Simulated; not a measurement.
# La2Br3, r2SCAN: a self-consistent calculation at fixed positions

Program: an electronic-structure code (development build), plane waves with its own PAW datasets. The cell is a known structure type with other elements put in, at an estimated volume, with no exact symmetry. It was generated, and needn't be a real material.

## Input

Lengths are in Å, energies in eV and positions fractional. Keys for the starting density, mixing and convergence are left out.

```yaml
crystal:
  lattice:
    - [4.91942611, 0.00302859, -0.00469014]
    - [-2.45709005, 4.24835947, -0.00261245]
    - [-0.0073046, -0.00891489, 7.66906219]
  atoms:
    - { symbol: La, position: [0.337974, 0.65214, 0.250896] }
    - { symbol: La, position: [0.684533, 0.33415, 0.751175] }
    - { symbol: Br, position: [0.249029, 0.257023, 0.997444] }
    - { symbol: Br, position: [0.738492, 0.98728, 0.003128] }
    - { symbol: Br, position: [0.985507, 0.741046, 0.999814] }
kpoints:
  mp_grid: { grid: [4, 4, 3], shift: [0.5, 0.0, 0.0] }
magnetization:
  spin_polarized: false
scf:
  occupations: { method: gaussian, width: 0.1846 }
  lower_state_search: "off"
hamiltonian:
  pseudopotentials: { kind: paw }
  xc: r2scan
basis:
  ecutwfc: 500
```

## Result

- Free energy: -20899.5043 eV per cell, -4179.9009 eV per atom (its zero depends on the PAW datasets)
- Energy extrapolated to zero smearing: -20899.4612 eV per cell
- Valence electrons: 43
- k-points at the start of the run: 24
- Spin: not polarised

Electrons near each atom are the smooth valence density's integral over a sphere (radii in Å: La 1.40, Br 1.40). The spheres may overlap, only waves up to 11 Å⁻¹ are summed, and the values aren't ionic charges.

| Atom | Electrons |
|---|---|
| La 1 | 8.34 |
| La 2 | 8.34 |
| Br 3 | 7.00 |
| Br 4 | 7.11 |
| Br 5 | 7.07 |

Long-wave Fourier components of the smooth valence density, as its integral over the cell times exp(-iG·r), in electrons:

| h k l | d, Å | Re | Im |
|---|---|---|---|
| 0 0 1 | 7.669 | 18.3 | -0.02 |
| 1 0 0 | 4.260 | -1.71 | 0.80 |
| 1 -1 0 | 4.255 | -1.55 | 0.93 |
| 0 1 0 | 4.250 | -2.84 | 0.06 |
| 0 0 2 | 3.834 | 1.14 | 0.13 |
| 1 0 -1 | 3.728 | 12.8 | -0.30 |
| 1 -1 -1 | 3.722 | -5.68 | 1.17 |
| 0 1 -1 | 3.721 | -5.94 | -0.08 |
| 1 -1 1 | 3.720 | 13.2 | -0.85 |
| 1 0 1 | 3.720 | -6.09 | 1.10 |
| 0 1 1 | 3.714 | 12.3 | 0.53 |
| 1 0 -2 | 2.854 | 5.78 | -0.05 |
| 0 1 -2 | 2.850 | 5.91 | 0.52 |
| 1 -1 -2 | 2.849 | 5.90 | -0.30 |

This state isn't known to be the ground state.
